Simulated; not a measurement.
# Cl4Bi2Ag2S2, r2SCAN: a self-consistent calculation at fixed positions

Program: an electronic-structure code (development build), plane waves with its own PAW datasets. The cell is strained, with displaced atoms. It was generated, and needn't be a real material.

## Input

Lengths are in Å, energies in eV and positions fractional. Keys for the starting density, mixing and convergence are left out.

```yaml
crystal:
  lattice:
    - [3.902051, 0.002552, 0.000569]
    - [1.94662, -6.763694, -0.004347]
    - [-0.001265, -0.005962, -8.706721]
  atoms:
    - { symbol: Cl, position: [0.377051, 0.32026, 0.428596] }
    - { symbol: Cl, position: [0.518641, 0.704825, 0.935052] }
    - { symbol: Cl, position: [0.736328, 0.678334, 0.560469] }
    - { symbol: Cl, position: [0.339321, 0.241479, 0.047253] }
    - { symbol: Bi, position: [0.31441, 0.412868, 0.738906] }
    - { symbol: Bi, position: [0.692555, 0.574888, 0.24458] }
    - { symbol: Ag, position: [0.074937, 0.020197, 0.465146] }
    - { symbol: Ag, position: [0.122848, 0.971174, 0.02419] }
    - { symbol: S, position: [0.914219, 0.167445, 0.75261] }
    - { symbol: S, position: [0.101173, 0.832116, 0.233463] }
kpoints:
  mp_grid: { grid: [5, 3, 2], shift: [0.5, 0.5, 0.5] }
magnetization:
  spin_polarized: false
scf:
  occupations: { method: methfessel_paxton, width: 0.0407 }
  lower_state_search: "off"
hamiltonian:
  pseudopotentials: { kind: paw }
  xc: r2scan
basis:
  ecutwfc: 500
```

## Result

- Free energy: -46180.5679 eV per cell, -4618.0568 eV per atom (its zero depends on the PAW datasets)
- Energy extrapolated to zero smearing: -46180.5679 eV per cell
- Valence electrons: 108
- k-points at the start of the run: 15
- Spin: not polarised

Electrons near each atom are the smooth valence density's integral over a sphere (radii in Å: Cl 1.28, Bi 1.40, Ag 1.40, S 1.32). The spheres may overlap, only waves up to 11 Å⁻¹ are summed, and the values aren't ionic charges.

| Atom | Electrons |
|---|---|
| Cl 1 | 6.25 |
| Cl 2 | 6.37 |
| Cl 3 | 6.21 |
| Cl 4 | 6.31 |
| Bi 5 | 12.64 |
| Bi 6 | 12.61 |
| Ag 7 | 17.96 |
| Ag 8 | 18.62 |
| S 9 | 5.38 |
| S 10 | 5.76 |

Long-wave Fourier components of the smooth valence density, as its integral over the cell times exp(-iG·r), in electrons:

| h k l | d, Å | Re | Im |
|---|---|---|---|
| 0 0 1 | 8.707 | 0.67 | -6.30 |
| 0 1 0 | 6.765 | 10.4 | -0.19 |
| 0 1 1 | 5.346 | 15.4 | -0.81 |
| 0 1 -1 | 5.338 | -7.53 | 11.4 |
| 0 0 2 | 4.353 | 14.2 | 0.33 |
| 1 0 0 | 3.751 | 11.6 | -18.6 |
| 1 1 0 | 3.748 | 19.4 | -16.8 |
| 0 1 2 | 3.663 | 37.9 | 3.13 |
| 0 1 -2 | 3.659 | 33.6 | -0.84 |
| 1 0 -1 | 3.445 | -10.7 | -2.70 |
| 1 0 1 | 3.444 | 1.23 | -11.1 |
| 1 1 1 | 3.443 | -10.6 | -8.21 |
| 1 1 -1 | 3.442 | 15.1 | -0.15 |
| 0 2 0 | 3.382 | 19.2 | -0.56 |

This state isn't known to be the ground state.
